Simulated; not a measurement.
# Th12Ge8, a composed functional: a self-consistent calculation at fixed positions

Program: an electronic-structure code (development build), plane waves with its own PAW datasets. The cell is strained, with displaced atoms. It was generated, and needn't be a real material.

## Input

Lengths are in Å, energies in eV and positions fractional. Keys for the starting density, mixing and convergence are left out.

```yaml
crystal:
  lattice:
    - [7.821693, -0.222889, -0.002995]
    - [-0.224469, 7.924239, 3.934893]
    - [-0.003159, -0.183505, 8.217676]
  atoms:
    - { symbol: Th, position: [0.007599, 0.013518, 0.986373] }
    - { symbol: Th, position: [0.989084, 0.020812, 0.479566] }
    - { symbol: Th, position: [0.508491, 0.511236, 0.231185] }
    - { symbol: Th, position: [0.507795, 0.490974, 0.75625] }
    - { symbol: Th, position: [0.170527, 0.670998, 0.395591] }
    - { symbol: Th, position: [0.180842, 0.653696, 0.930862] }
    - { symbol: Th, position: [0.314321, 0.180728, 0.15175] }
    - { symbol: Th, position: [0.346475, 0.194576, 0.6373] }
    - { symbol: Th, position: [0.822063, 0.302616, 0.097339] }
    - { symbol: Th, position: [0.827641, 0.323227, 0.580294] }
    - { symbol: Th, position: [0.690767, 0.827453, 0.35136] }
    - { symbol: Th, position: [0.684911, 0.799158, 0.857761] }
    - { symbol: Ge, position: [0.417387, 0.892253, 0.05546] }
    - { symbol: Ge, position: [0.365905, 0.879976, 0.576655] }
    - { symbol: Ge, position: [0.123883, 0.411634, 0.289679] }
    - { symbol: Ge, position: [0.109513, 0.389081, 0.808368] }
    - { symbol: Ge, position: [0.6043, 0.102723, 0.445707] }
    - { symbol: Ge, position: [0.609908, 0.102543, 0.935642] }
    - { symbol: Ge, position: [0.885034, 0.620109, 0.189256] }
    - { symbol: Ge, position: [0.888773, 0.627888, 0.687771] }
kpoints:
  mp_grid: { grid: [3, 3, 3], shift: [0.5, 0.5, 0.0] }
magnetization:
  spin_polarized: false
scf:
  occupations: { method: fermi_dirac }
  lower_state_search: "off"
hamiltonian:
  pseudopotentials: { kind: paw }
  xc: { exchange: rpw86, correlation: pbe }
basis:
  ecutwfc: 420
```

## Result

- Free energy: -194585.4357 eV per cell, -9729.2718 eV per atom (its zero depends on the PAW datasets)
- Energy extrapolated to zero smearing: -194585.1766 eV per cell
- Valence electrons: 256
- k-points at the start of the run: 14
- Spin: not polarised

Electrons near each atom are the smooth valence density's integral over a sphere (radii in Å: Th 1.40, Ge 1.40). The spheres may overlap, only waves up to 11 Å⁻¹ are summed, and the values aren't ionic charges.

| Atom | Electrons |
|---|---|
| Th 1 | 8.62 |
| Th 2 | 8.66 |
| Th 3 | 8.69 |
| Th 4 | 8.65 |
| Th 5 | 8.60 |
| Th 6 | 8.63 |
| Th 7 | 8.63 |
| Th 8 | 8.60 |
| Th 9 | 8.62 |
| Th 10 | 8.62 |
| Th 11 | 8.63 |
| Th 12 | 8.64 |
| Ge 13 | 13.32 |
| Ge 14 | 13.11 |
| Ge 15 | 13.35 |
| Ge 16 | 13.21 |
| Ge 17 | 13.24 |
| Ge 18 | 13.34 |
| Ge 19 | 13.27 |
| Ge 20 | 13.17 |

Long-wave Fourier components of the smooth valence density, as its integral over the cell times exp(-iG·r), in electrons:

| h k l | d, Å | Re | Im |
|---|---|---|---|
| 0 1 0 | 8.001 | -2.04 | 0.99 |
| 1 0 0 | 7.812 | -0.46 | 1.93 |
| 0 0 1 | 7.440 | 3.54 | -2.07 |
| 0 1 1 | 7.178 | -1.06 | 1.98 |
| 1 -1 0 | 5.754 | -34.2 | 3.86 |
| 1 0 1 | 5.453 | -2.41 | -2.94 |
| 1 1 0 | 5.439 | -39.7 | 5.33 |
| 1 -1 -1 | 5.360 | -1.74 | 5.45 |
| 1 0 -1 | 5.325 | -1.57 | 2.55 |
| 1 1 1 | 5.215 | -0.59 | -1.81 |
| 0 1 -1 | 4.566 | -2.60 | -0.77 |
| 0 2 1 | 4.386 | -1.44 | -4.87 |
| 0 1 2 | 4.106 | 65.2 | 0.30 |
| 1 -1 1 | 4.025 | 3.70 | 5.20 |

This state isn't known to be the ground state.
